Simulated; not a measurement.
# As4Nd2Ni4, PBE: a self-consistent calculation at fixed positions

Program: an electronic-structure code (development build), plane waves with its own PAW datasets. The cell is strained, with displaced atoms. It was generated, and needn't be a real material.

## Input

Lengths are in Å, energies in eV and positions fractional. Keys for the starting density, mixing and convergence are left out.

```yaml
crystal:
  lattice:
    - [3.879572, 0.002837, 0.018335]
    - [0.002837, 3.989192, -0.000537]
    - [0.044671, -0.001309, 9.432206]
  atoms:
    - { symbol: As, position: [0.740987, 0.30792, 0.49731] }
    - { symbol: As, position: [0.230346, 0.748102, 0.485806] }
    - { symbol: As, position: [0.254866, 0.269673, 0.881796] }
    - { symbol: As, position: [0.719844, 0.786312, 0.113539] }
    - { symbol: Nd, position: [0.287411, 0.207225, 0.253683] }
    - { symbol: Nd, position: [0.75914, 0.69669, 0.763649] }
    - { symbol: Ni, position: [0.793488, 0.308096, 0.017269] }
    - { symbol: Ni, position: [0.247612, 0.796432, 0.017563] }
    - { symbol: Ni, position: [0.146221, 0.271324, 0.621037] }
    - { symbol: Ni, position: [0.713255, 0.753847, 0.388821] }
kpoints:
  mp_grid: { grid: [5, 5, 2], shift: [0.5, 0.5, 0.5] }
magnetization:
  spin_polarized: false
scf:
  occupations: { method: fermi_dirac }
  lower_state_search: "off"
hamiltonian:
  pseudopotentials: { kind: paw }
  xc: pbe
basis:
  ecutwfc: 420
```

## Result

- Free energy: -57445.6835 eV per cell, -5744.5683 eV per atom (its zero depends on the PAW datasets)
- Energy extrapolated to zero smearing: -57445.1360 eV per cell
- Valence electrons: 160
- k-points at the start of the run: 25
- Spin: not polarised

Electrons near each atom are the smooth valence density's integral over a sphere (radii in Å: As 1.40, Nd 1.40, Ni 1.38). The spheres may overlap, only waves up to 11 Å⁻¹ are summed, and the values aren't ionic charges.

| Atom | Electrons |
|---|---|
| As 1 | 15.20 |
| As 2 | 14.89 |
| As 3 | 14.63 |
| As 4 | 15.08 |
| Nd 5 | 11.77 |
| Nd 6 | 11.74 |
| Ni 7 | 18.43 |
| Ni 8 | 18.52 |
| Ni 9 | 18.54 |
| Ni 10 | 18.77 |

Long-wave Fourier components of the smooth valence density, as its integral over the cell times exp(-iG·r), in electrons:

| h k l | d, Å | Re | Im |
|---|---|---|---|
| 0 0 1 | 9.432 | 2.33 | -4.26 |
| 0 0 2 | 4.716 | 42.5 | -2.26 |
| 0 1 0 | 3.989 | -6.41 | 0.85 |
| 1 0 0 | 3.879 | 6.73 | 2.25 |
| 0 1 -1 | 3.675 | -14.9 | 8.88 |
| 0 1 1 | 3.674 | 24.7 | -9.14 |
| 1 0 1 | 3.600 | 13.1 | 9.11 |
| 1 0 -1 | 3.576 | -17.6 | -13.5 |
| 0 0 3 | 3.144 | 8.87 | -14.1 |
| 0 1 -2 | 3.046 | 5.36 | 4.96 |
| 0 1 2 | 3.045 | -13.5 | 1.67 |
| 1 0 2 | 3.010 | 1.55 | -8.55 |
| 1 0 -2 | 2.982 | 8.84 | 12.4 |
| 1 1 0 | 2.783 | -13.0 | -22.4 |

This state isn't known to be the ground state.
